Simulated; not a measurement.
# C3Mg3Nd3, PBE: a self-consistent calculation at fixed positions

Program: an electronic-structure code (development build), plane waves with its own PAW datasets. The cell is a known structure type with other elements put in, at an estimated volume. It was generated, and needn't be a real material.

## Input

Lengths are in Å, energies in eV and positions fractional. Keys for the starting density, mixing and convergence are left out.

```yaml
crystal:
  lattice:
    - [3.48656543, 6.03890628, 0.0]
    - [-3.48656543, 6.03890628, 0.0]
    - [0.0, 0.0, 4.22472158]
  atoms:
    - { symbol: C, position: [0.6667, 0.6666, 0.5] }
    - { symbol: C, position: [0.3333, 0.3334, 0.5] }
    - { symbol: Mg, position: [0.7558, 0.2442, 0.5] }
    - { symbol: Mg, position: [0.2442, 0.0, 0.5] }
    - { symbol: Mg, position: [0.0, 0.7558, 0.5] }
    - { symbol: C, position: [0.0, 0.0, 0.0] }
    - { symbol: Nd, position: [0.42356, 0.57644, 0.0], spin: 3.0 }
    - { symbol: Nd, position: [0.57644, 0.0, 0.0], spin: 3.0 }
    - { symbol: Nd, position: [0.0, 0.42356, 0.0], spin: 3.0 }
kpoints:
  mp_grid: { grid: [3, 3, 4], shift: [0.0, 0.0, 0.5] }
magnetization:
  spin_polarized: true
scf:
  occupations: { method: methfessel_paxton, width: 0.0247 }
hamiltonian:
  pseudopotentials: { kind: paw }
  xc: pbe
basis:
  ecutwfc: 420
```

## Result

- Free energy: -28512.9720 eV per cell, -3168.1080 eV per atom (its zero depends on the PAW datasets)
- Energy extrapolated to zero smearing: -28512.9721 eV per cell
- Valence electrons: 84
- k-points at the start of the run: 18 (the crystal's symmetry wasn't imposed)
- Spin: collinear
- Total spin moment of the cell: about 11.9 μB

Electrons near each atom are the smooth valence density's integral over a sphere (radii in Å: C 1.06, Mg 1.40, Nd 1.40). The spheres may overlap, only waves up to 11 Å⁻¹ are summed, and the values aren't ionic charges. The spin moments are the program's own, from other spheres that don't overlap.

| Atom | Electrons | Spin moment, μB |
|---|---|---|
| C 1 | 3.32 | -0.16 |
| C 2 | 3.32 | -0.15 |
| Mg 3 | 8.95 | 0.07 |
| Mg 4 | 8.95 | 0.07 |
| Mg 5 | 8.95 | 0.07 |
| C 6 | 3.29 | -0.04 |
| Nd 7 | 11.58 | 3.47 |
| Nd 8 | 11.58 | 3.48 |
| Nd 9 | 11.58 | 3.48 |

Long-wave Fourier components of the smooth valence density, as its integral over the cell times exp(-iG·r), in electrons:

| h k l | d, Å | Re | Im |
|---|---|---|---|
| 0 1 0 | 6.039 | 0.77 | 0.00 |
| 1 0 0 | 6.039 | 0.77 | 0.00 |
| 1 1 0 | 6.039 | 0.77 | 0.00 |
| 0 0 1 | 4.225 | 0.14 | 0.00 |
| 1 -1 0 | 3.487 | -7.92 | -0.86 |
| 1 2 0 | 3.487 | -7.92 | -0.86 |
| 2 1 0 | 3.487 | -7.92 | 0.85 |
| 0 1 1 | 3.462 | -8.54 | 0.00 |
| 0 1 -1 | 3.462 | -8.54 | 0.00 |
| 1 0 1 | 3.462 | -8.55 | 0.00 |
| 1 0 -1 | 3.462 | -8.55 | 0.00 |
| 1 1 1 | 3.462 | -8.55 | 0.00 |
| 1 1 -1 | 3.462 | -8.55 | 0.00 |
| 0 2 0 | 3.019 | 7.15 | 0.01 |

This state isn't known to be the ground state. An open f shell has many self-consistent states, and a run often ends in a higher one.
